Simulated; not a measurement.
# Sr9Au6, r2SCAN: a self-consistent calculation at fixed positions

Program: an electronic-structure code (development build), plane waves with its own PAW datasets. The cell is a slab in vacuum. It was generated, and needn't be a real material.

## Input

Lengths are in Å, energies in eV and positions fractional. Keys for the starting density, mixing and convergence are left out.

```yaml
crystal:
  lattice:
    - [8.266936, 0.0, 0.0]
    - [2.712788, 7.841275, 0.0]
    - [0.0, 0.0, 23.48990769]
  atoms:
    - { symbol: Sr, position: [0.397921, 0.386365, 0.51412687] }
    - { symbol: Sr, position: [0.934043, 0.864187, 0.63584385] }
    - { symbol: Au, position: [0.224615, 0.811716, 0.56640075] }
    - { symbol: Au, position: [0.657459, 0.293666, 0.612655] }
    - { symbol: Au, position: [0.72122, 0.546991, 0.44124456] }
    - { symbol: Au, position: [0.093835, 0.565529, 0.59582527] }
    - { symbol: Au, position: [0.72048, 0.004844, 0.54626599] }
    - { symbol: Au, position: [0.392346, 0.624117, 0.37413497] }
    - { symbol: Sr, position: [0.654906, 0.633979, 0.58209928] }
    - { symbol: Sr, position: [0.097082, 0.358276, 0.36185753] }
    - { symbol: Sr, position: [0.930436, 0.280833, 0.51970033] }
    - { symbol: Sr, position: [0.451429, 0.908609, 0.45978115] }
    - { symbol: Sr, position: [0.956525, 0.750018, 0.46694203] }
    - { symbol: Sr, position: [0.360524, 0.079021, 0.63814247] }
    - { symbol: Sr, position: [0.712457, 0.214338, 0.39924336] }
kpoints:
  mp_grid: { grid: [3, 3, 1], shift: [0.5, 0.0, 0.0] }
magnetization:
  spin_polarized: false
scf:
  occupations: { method: fermi_dirac }
  lower_state_search: "off"
hamiltonian:
  pseudopotentials: { kind: paw }
  xc: r2scan
efield:
  axis: 3
  dipole_correction: true
basis:
  ecutwfc: 500
```

## Result

- Free energy: -110979.4049 eV per cell, -7398.6270 eV per atom (its zero depends on the PAW datasets)
- Energy extrapolated to zero smearing: -110979.2539 eV per cell
- Valence electrons: 204
- k-points at the start of the run: 5
- Spin: not polarised

Electrons near each atom are the smooth valence density's integral over a sphere (radii in Å: Sr 1.40, Au 1.40). The spheres may overlap, only waves up to 11 Å⁻¹ are summed, and the values aren't ionic charges.

| Atom | Electrons |
|---|---|
| Sr 1 | 8.01 |
| Sr 2 | 8.23 |
| Au 3 | 17.89 |
| Au 4 | 17.88 |
| Au 5 | 17.90 |
| Au 6 | 17.93 |
| Au 7 | 17.93 |
| Au 8 | 17.73 |
| Sr 9 | 8.05 |
| Sr 10 | 7.91 |
| Sr 11 | 8.05 |
| Sr 12 | 7.98 |
| Sr 13 | 8.02 |
| Sr 14 | 7.93 |
| Sr 15 | 8.00 |

Long-wave Fourier components of the smooth valence density, as the integral over the cell of the density times exp(-iG·r), in electrons:

| h k l | d, Å | Re | Im |
|---|---|---|---|
| 0 0 1 | 23.490 | -170 | 19.8 |
| 0 0 2 | 11.745 | 89.0 | -32.4 |
| 0 1 0 | 7.841 | -23.3 | 16.7 |
| 0 0 3 | 7.830 | -3.94 | 34.2 |
| 1 0 0 | 7.813 | -9.04 | 17.0 |
| 0 1 1 | 7.438 | 19.1 | 1.69 |
| 0 1 -1 | 7.438 | 16.8 | -33.7 |
| 1 0 1 | 7.413 | 3.43 | -8.96 |
| 1 0 -1 | 7.413 | 10.7 | -27.2 |
| 1 1 0 | 6.746 | 25.4 | 13.6 |
| 0 1 2 | 6.521 | -5.45 | -11.0 |
| 0 1 -2 | 6.521 | -3.25 | 37.7 |
| 1 0 2 | 6.505 | -0.52 | 4.89 |
| 1 0 -2 | 6.505 | -3.72 | 34.2 |

This state isn't known to be the ground state.
